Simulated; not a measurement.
# Ge2Mn6C2, r2SCAN with spin-orbit coupling: a self-consistent calculation at fixed positions

Program: an electronic-structure code (development build), plane waves with its own PAW datasets. The cell is strained, with displaced atoms. It was generated, and needn't be a real material.

## Input

Lengths are in Å, energies in eV and positions fractional. Keys for the starting density, mixing and convergence are left out.

```yaml
crystal:
  lattice:
    - [-0.002775, 5.247368, -0.124525]
    - [5.400967, -0.002775, -0.076695]
    - [2.756603, 2.715667, -3.983256]
  atoms:
    - { symbol: Ge, position: [0.741219, 0.306798, 0.481047] }
    - { symbol: Ge, position: [0.238066, 0.752237, 0.504935] }
    - { symbol: Mn, position: [0.656059, 0.158548, 0.03085] }
    - { symbol: Mn, position: [0.206496, 0.285763, 0.031696] }
    - { symbol: Mn, position: [0.307105, 0.81596, 0.982781] }
    - { symbol: Mn, position: [0.809719, 0.70387, 0.994732] }
    - { symbol: C, position: [0.964013, 0.994884, 0.994413] }
    - { symbol: C, position: [0.502054, 0.480129, 0.006048] }
    - { symbol: Mn, position: [0.258041, 0.215403, 0.504915] }
    - { symbol: Mn, position: [0.735372, 0.72658, 0.52554] }
kpoints:
  mp_grid: { grid: [4, 4, 5], shift: [0.5, 0.0, 0.0] }
magnetization:
  noncollinear: true
  spin_orbit: true
scf:
  occupations: { method: fermi_dirac }
hamiltonian:
  pseudopotentials: { kind: paw_fr }
  xc: r2scan
basis:
  ecutwfc: 500
```

## Result

- Free energy: -32516.9309 eV per cell, -3251.6931 eV per atom (its zero depends on the PAW datasets)
- Energy extrapolated to zero smearing: -32516.7067 eV per cell
- Valence electrons: 126
- k-points at the start of the run: 40
- Spin: spinor wavefunctions, with every site's spin moment under 0.01 μB

Electrons near each atom are the smooth valence density's integral over a sphere (radii in Å: Ge 1.40, Mn 1.40, C 1.06). The spheres may overlap, only waves up to 11 Å⁻¹ are summed, and the values aren't ionic charges.

| Atom | Electrons |
|---|---|
| Ge 1 | 13.43 |
| Ge 2 | 13.44 |
| Mn 3 | 15.68 |
| Mn 4 | 15.29 |
| Mn 5 | 15.04 |
| Mn 6 | 15.63 |
| C 7 | 4.35 |
| C 8 | 4.44 |
| Mn 9 | 15.29 |
| Mn 10 | 15.22 |

Long-wave Fourier components of the smooth valence density, as its integral over the cell times exp(-iG·r), in electrons:

| h k l | d, Å | Re | Im |
|---|---|---|---|
| 0 1 1 | 4.493 | -1.02 | 0.19 |
| 1 0 1 | 4.443 | -1.27 | -0.15 |
| 0 1 0 | 4.372 | 2.54 | 1.35 |
| 1 0 0 | 4.250 | -5.01 | -0.97 |
| 0 0 1 | 3.878 | 7.33 | -1.67 |
| 1 -1 0 | 3.765 | 4.01 | -11.5 |
| 1 1 1 | 3.757 | -0.12 | 10.1 |
| 1 1 2 | 2.775 | -0.82 | 5.36 |
| 1 -1 1 | 2.721 | 0.19 | 7.56 |
| 0 2 1 | 2.700 | 10.7 | -1.03 |
| 1 -1 -1 | 2.683 | -1.58 | 3.56 |
| 1 1 0 | 2.628 | -5.79 | -2.73 |
| 2 0 1 | 2.621 | 11.1 | 3.43 |
| 1 0 2 | 2.364 | -2.77 | -0.25 |

A later search on this cell and these settings reached a state 275 meV per atom lower, so the state above isn't the ground state.
